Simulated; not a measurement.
# Cs2Br6Na, a composed functional: a self-consistent calculation at fixed positions

Program: an electronic-structure code (development build), plane waves with its own PAW datasets. The cell is a known structure type with other elements put in, at an estimated volume. It was generated, and needn't be a real material.

## Input

Lengths are in Å, energies in eV and positions fractional. Keys for the starting density, mixing and convergence are left out.

```yaml
crystal:
  lattice:
    - [0.0, 5.317391, 5.317391]
    - [5.317391, 0.0, 5.317391]
    - [5.317391, 5.317391, 0.0]
  atoms:
    - { symbol: Cs, position: [0.25, 0.25, 0.25] }
    - { symbol: Cs, position: [0.75, 0.75, 0.75] }
    - { symbol: Br, position: [0.7698, 0.2302, 0.2302] }
    - { symbol: Br, position: [0.2302, 0.7698, 0.2302] }
    - { symbol: Br, position: [0.2302, 0.7698, 0.7698] }
    - { symbol: Br, position: [0.7698, 0.2302, 0.7698] }
    - { symbol: Br, position: [0.2302, 0.2302, 0.7698] }
    - { symbol: Br, position: [0.7698, 0.7698, 0.2302] }
    - { symbol: Na, position: [0.0, 0.0, 0.0] }
kpoints:
  mp_grid: { grid: [3, 3, 3], shift: [0.0, 0.0, 0.0] }
magnetization:
  spin_polarized: false
scf:
  occupations: { method: fermi_dirac, width: 0.0137 }
  lower_state_search: "off"
hamiltonian:
  pseudopotentials: { kind: paw }
  xc: { exchange: rpbe, correlation: pbe }
basis:
  ecutwfc: 420
```

## Result

- Free energy: -29592.2026 eV per cell, -3288.0225 eV per atom (its zero depends on the PAW datasets)
- Energy extrapolated to zero smearing: -29592.1927 eV per cell
- Valence electrons: 69
- k-points at the start of the run: 4
- Spin: not polarised

Electrons near each atom are the smooth valence density's integral over a sphere (radii in Å: Cs 1.40, Br 1.40, Na 1.40). The spheres may overlap, only waves up to 11 Å⁻¹ are summed, and the values aren't ionic charges.

| Atom | Electrons |
|---|---|
| Cs 1 | 6.70 |
| Cs 2 | 6.70 |
| Br 3 | 5.99 |
| Br 4 | 5.99 |
| Br 5 | 5.99 |
| Br 6 | 5.99 |
| Br 7 | 5.99 |
| Br 8 | 5.99 |
| Na 9 | 9.07 |

Long-wave Fourier components of the smooth valence density, as its integral over the cell times exp(-iG·r), in electrons:

| h k l | d, Å | Re | Im |
|---|---|---|---|
| 0 0 1 | 6.140 | 12.3 | 0.00 |
| 0 1 0 | 6.140 | 12.3 | 0.00 |
| 1 0 0 | 6.140 | 12.3 | 0.00 |
| 1 1 1 | 6.140 | 12.3 | 0.00 |
| 0 1 1 | 5.317 | 6.86 | 0.00 |
| 1 0 1 | 5.317 | 6.86 | 0.00 |
| 1 1 0 | 5.317 | 6.86 | 0.00 |
| 0 1 -1 | 3.760 | 8.42 | 0.00 |
| 1 0 -1 | 3.760 | 8.42 | 0.00 |
| 1 1 2 | 3.760 | 8.42 | 0.00 |
| 1 -1 0 | 3.760 | 8.42 | 0.00 |
| 1 2 1 | 3.760 | 8.42 | 0.00 |
| 2 1 1 | 3.760 | 8.42 | 0.00 |
| 0 1 2 | 3.207 | 6.07 | 0.00 |

This state isn't known to be the ground state.
